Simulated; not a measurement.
# Ba4Sb4Zn2, PBE: a self-consistent calculation at fixed positions

Program: an electronic-structure code (development build), plane waves with its own PAW datasets. The cell is a slab in vacuum. It was generated, and needn't be a real material.

## Input

Lengths are in Å, energies in eV and positions fractional. Keys for the starting density, mixing and convergence are left out.

```yaml
crystal:
  lattice:
    - [8.549134, 0.0, 0.0]
    - [2.800994, 8.169084, 0.0]
    - [0.0, 0.0, 12.675542]
  atoms:
    - { symbol: Ba, position: [0.455869, 0.267776, 0.330475] }
    - { symbol: Ba, position: [0.038462, 0.204568, 0.057636] }
    - { symbol: Ba, position: [0.005535, 0.715071, 0.261498] }
    - { symbol: Ba, position: [0.461181, 0.822089, 0.133109] }
    - { symbol: Sb, position: [0.215795, 0.004447, 0.317398] }
    - { symbol: Sb, position: [0.206804, 0.557685, 0.087563] }
    - { symbol: Sb, position: [0.734881, 0.502, 0.27235] }
    - { symbol: Sb, position: [0.715186, 0.045069, 0.137981] }
    - { symbol: Zn, position: [0.883664, 0.085163, 0.299786] }
    - { symbol: Zn, position: [0.635899, 0.392832, 0.090745] }
kpoints:
  mp_grid: { grid: [3, 3, 1], shift: [0.0, 0.5, 0.0] }
magnetization:
  spin_polarized: false
scf:
  occupations: { method: fermi_dirac }
  lower_state_search: "off"
hamiltonian:
  pseudopotentials: { kind: paw }
  xc: pbe
basis:
  ecutwfc: 420
```

## Result

- Free energy: -56376.2969 eV per cell, -5637.6297 eV per atom (its zero depends on the PAW datasets)
- Energy extrapolated to zero smearing: -56376.2094 eV per cell
- Valence electrons: 124
- k-points at the start of the run: 5
- Spin: not polarised

Electrons near each atom are the smooth valence density's integral over a sphere (radii in Å: Ba 1.40, Sb 1.40, Zn 1.40). The spheres may overlap, only waves up to 11 Å⁻¹ are summed, and the values aren't ionic charges.

| Atom | Electrons |
|---|---|
| Ba 1 | 7.33 |
| Ba 2 | 7.32 |
| Ba 3 | 7.46 |
| Ba 4 | 7.38 |
| Sb 5 | 13.13 |
| Sb 6 | 13.10 |
| Sb 7 | 13.07 |
| Sb 8 | 13.18 |
| Zn 9 | 11.13 |
| Zn 10 | 10.99 |

Long-wave Fourier components of the smooth valence density, as its integral over the cell times exp(-iG·r), in electrons:

| h k l | d, Å | Re | Im |
|---|---|---|---|
| 0 0 1 | 12.675 | 29.8 | -91.5 |
| 0 1 0 | 8.169 | 4.32 | -12.3 |
| 1 0 0 | 8.087 | 3.73 | 9.93 |
| 1 1 0 | 6.992 | 23.6 | 0.33 |
| 0 1 1 | 6.867 | -18.0 | -8.91 |
| 0 1 -1 | 6.867 | -5.48 | 6.19 |
| 1 0 1 | 6.818 | 8.23 | 0.47 |
| 1 0 -1 | 6.818 | -15.3 | 7.06 |
| 0 0 2 | 6.338 | -28.8 | -20.1 |
| 1 1 1 | 6.122 | 4.48 | -7.46 |
| 1 1 -1 | 6.122 | 7.64 | 26.5 |
| 0 1 2 | 5.008 | -7.25 | 8.39 |
| 0 1 -2 | 5.008 | -15.3 | -15.8 |
| 1 -1 0 | 4.994 | -5.36 | -5.64 |

This state isn't known to be the ground state.
